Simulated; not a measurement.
# Ba4P2, a composed functional: a self-consistent calculation at fixed positions

Program: an electronic-structure code (development build), plane waves with its own PAW datasets. The cell is a known structure type with other elements put in, then strained and with its atoms displaced. It was generated, and needn't be a real material.

## Input

Lengths are in Å, energies in eV and positions fractional. Keys for the starting density, mixing and convergence are left out.

```yaml
crystal:
  lattice:
    - [-0.060367, 5.137665, -0.007442]
    - [5.032607, -0.060367, -0.013403]
    - [2.508798, 2.551241, -8.539814]
  atoms:
    - { symbol: Ba, position: [0.434942, 0.964348, 0.041793] }
    - { symbol: Ba, position: [0.967534, 0.47796, 0.000954] }
    - { symbol: Ba, position: [0.35846, 0.308734, 0.36854] }
    - { symbol: Ba, position: [0.63182, 0.82012, 0.658543] }
    - { symbol: P, position: [0.089374, 0.098385, 0.753031] }
    - { symbol: P, position: [0.864215, 0.918655, 0.256402] }
kpoints:
  mp_grid: { grid: [2, 2, 1], shift: [0, 0, 0] }
magnetization:
  spin_polarized: false
scf:
  occupations: { method: fermi_dirac }
hamiltonian:
  pseudopotentials: { kind: paw }
  xc:
    exchange: pbe
    correlation: pbe
    exx: { coeff: 0.137, omega: 0.109 }
basis:
  ecutwfc: 420
```

## Result

The hybrid ran on the mesh above. Its free energy and density were then corrected to a 4×4×2 mesh, by adding the change that a PBE run showed between the two meshes.

- Free energy: -25324.7789 eV per cell, -4220.7965 eV per atom (its zero depends on the PAW datasets)
- Valence electrons: 50
- k-points at the start of the run: 4
- Spin: not polarised

Electrons near each atom are the smooth valence density's integral over a sphere (radii in Å: Ba 1.40, P 1.39). The spheres may overlap, only waves up to 11 Å⁻¹ are summed, and the values aren't ionic charges.

| Atom | Electrons |
|---|---|
| Ba 1 | 7.44 |
| Ba 2 | 7.43 |
| Ba 3 | 7.35 |
| Ba 4 | 7.37 |
| P 5 | 4.36 |
| P 6 | 4.37 |

Long-wave Fourier components of the smooth valence density, as its integral over the cell times exp(-iG·r), in electrons:

| h k l | d, Å | Re | Im |
|---|---|---|---|
| 0 0 1 | 8.529 | 6.39 | -1.34 |
| 1 0 1 | 4.923 | 2.05 | 0.98 |
| 1 0 0 | 4.914 | -2.38 | -0.71 |
| 0 1 1 | 4.833 | -5.22 | 3.32 |
| 0 1 0 | 4.819 | 6.34 | 0.00 |
| 0 0 2 | 4.265 | 1.19 | -2.06 |
| 1 0 2 | 3.817 | 4.02 | -0.15 |
| 1 0 -1 | 3.806 | 6.73 | -1.59 |
| 0 1 2 | 3.778 | 2.60 | -6.55 |
| 0 1 -1 | 3.758 | 3.30 | -0.74 |
| 1 -1 0 | 3.638 | 2.33 | 2.75 |
| 1 1 1 | 3.552 | 4.48 | -6.54 |
| 1 -1 -1 | 3.348 | -7.77 | -1.87 |
| 1 -1 1 | 3.344 | -15.0 | -2.57 |

This state isn't known to be the ground state.
